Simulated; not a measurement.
# LaSb, HSE06: a self-consistent calculation at fixed positions

Program: an electronic-structure code (development build), plane waves with its own PAW datasets. The cell is a known structure type with other elements put in, at an estimated volume. It was generated, and needn't be a real material.

## Input

Lengths are in Å, energies in eV and positions fractional. Keys for the starting density, mixing and convergence are left out.

```yaml
crystal:
  lattice:
    - [0.0, 3.283249, 3.283249]
    - [3.283249, 0.0, 3.283249]
    - [3.283249, 3.283249, 0.0]
  atoms:
    - { symbol: La, position: [0.0, 0.0, 0.0] }
    - { symbol: Sb, position: [0.5, 0.5, 0.5] }
kpoints:
  mp_grid: { grid: [3, 3, 3], shift: [0, 0, 0] }
magnetization:
  spin_polarized: false
scf:
  occupations: { method: fermi_dirac }
hamiltonian:
  pseudopotentials: { kind: paw }
  xc: hse06
basis:
  ecutwfc: 420
```

## Result

The hybrid ran on the mesh above. Its free energy and density were then corrected to a 5×5×5 mesh, by adding the change that a PBE run showed between the two meshes.

- Free energy: -12746.2107 eV per cell, -6373.1054 eV per atom (its zero depends on the PAW datasets)
- Valence electrons: 26
- k-points at the start of the run: 4
- Spin: not polarised

Electrons near each atom are the smooth valence density's integral over a sphere (radii in Å: La 1.40, Sb 1.40). The spheres may overlap, only waves up to 11 Å⁻¹ are summed, and the values aren't ionic charges.

| Atom | Electrons |
|---|---|
| La 1 | 8.08 |
| Sb 2 | 13.27 |

Long-wave Fourier components of the smooth valence density, as its integral over the cell times exp(-iG·r), in electrons:

| h k l | d, Å | Re | Im |
|---|---|---|---|
| 0 0 1 | 3.791 | -5.15 | 0.00 |
| 0 1 0 | 3.791 | -5.15 | 0.00 |
| 1 0 0 | 3.791 | -5.15 | 0.00 |
| 1 1 1 | 3.791 | -5.15 | 0.00 |
| 0 1 1 | 3.283 | 14.1 | 0.00 |
| 1 0 1 | 3.283 | 14.1 | 0.00 |
| 1 1 0 | 3.283 | 14.1 | 0.00 |
| 0 1 -1 | 2.322 | 9.19 | 0.00 |
| 1 0 -1 | 2.322 | 9.19 | 0.00 |
| 1 1 2 | 2.322 | 9.19 | 0.00 |
| 1 2 1 | 2.322 | 9.19 | 0.00 |
| 1 -1 0 | 2.322 | 9.19 | 0.00 |
| 2 1 1 | 2.322 | 9.19 | 0.00 |
| 0 1 2 | 1.980 | -4.29 | 0.00 |

This state isn't known to be the ground state.
